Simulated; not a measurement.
# Cu2La2Se2O2, r2SCANh: a self-consistent calculation at fixed positions

Program: an electronic-structure code (development build), plane waves with its own PAW datasets. The cell is strained, with displaced atoms. It was generated, and needn't be a real material.

## Input

Lengths are in Å, energies in eV and positions fractional. Keys for the starting density, mixing and convergence are left out.

```yaml
crystal:
  lattice:
    - [3.992034, 0.073331, 0.067371]
    - [0.073331, 3.99779, 0.034004]
    - [0.145729, 0.073553, 8.871453]
  atoms:
    - { symbol: Cu, position: [0.25538, 0.722146, 0.500736] }
    - { symbol: Cu, position: [0.754541, 0.246851, 0.502079] }
    - { symbol: La, position: [0.255629, 0.248089, 0.135931] }
    - { symbol: La, position: [0.755409, 0.748786, 0.862815] }
    - { symbol: Se, position: [0.269641, 0.23275, 0.666292] }
    - { symbol: Se, position: [0.750556, 0.757292, 0.32837] }
    - { symbol: O, position: [0.262634, 0.726857, 0.003684] }
    - { symbol: O, position: [0.766551, 0.251181, 0.989166] }
kpoints:
  mp_grid: { grid: [3, 3, 1], shift: [0, 0, 0] }
magnetization:
  spin_polarized: false
scf:
  occupations: { method: gaussian, width: 0.2494 }
hamiltonian:
  pseudopotentials: { kind: paw }
  xc: r2scanh
basis:
  ecutwfc: 500
```

## Result

The hybrid ran on the mesh above. Its free energy and density were then corrected to a 5×5×2 mesh, by adding the change that an r2SCAN run showed between the two meshes.

- Free energy: -37895.0859 eV per cell, -4736.8857 eV per atom (its zero depends on the PAW datasets)
- Valence electrons: 104
- k-points at the start of the run: 5
- Spin: not polarised

Electrons near each atom are the smooth valence density's integral over a sphere (radii in Å: Cu 1.40, La 1.40, Se 1.40, O 0.95). The spheres may overlap, only waves up to 11 Å⁻¹ are summed, and the values aren't ionic charges.

| Atom | Electrons |
|---|---|
| Cu 1 | 18.57 |
| Cu 2 | 18.58 |
| La 3 | 8.30 |
| La 4 | 8.33 |
| Se 5 | 15.27 |
| Se 6 | 15.24 |
| O 7 | 5.80 |
| O 8 | 5.80 |

Long-wave Fourier components of the smooth valence density, as its integral over the cell times exp(-iG·r), in electrons:

| h k l | d, Å | Re | Im |
|---|---|---|---|
| 0 0 1 | 8.867 | -27.3 | 0.39 |
| 0 0 2 | 4.433 | 28.3 | -0.58 |
| 0 1 0 | 3.995 | -1.31 | -0.23 |
| 1 0 0 | 3.988 | -1.48 | 0.10 |
| 1 0 1 | 3.683 | 13.6 | -0.75 |
| 0 1 1 | 3.664 | 14.6 | 1.07 |
| 0 1 -1 | 3.621 | -13.1 | -0.08 |
| 1 0 -1 | 3.594 | -11.7 | 1.27 |
| 1 0 2 | 3.015 | -26.5 | 0.77 |
| 0 1 2 | 2.992 | -29.7 | -1.59 |
| 0 0 3 | 2.956 | -5.08 | 2.41 |
| 0 1 -2 | 2.945 | 21.6 | -0.29 |
| 1 0 -2 | 2.918 | 26.9 | -2.28 |
| 1 1 0 | 2.875 | 8.78 | 2.58 |

This state isn't known to be the ground state.
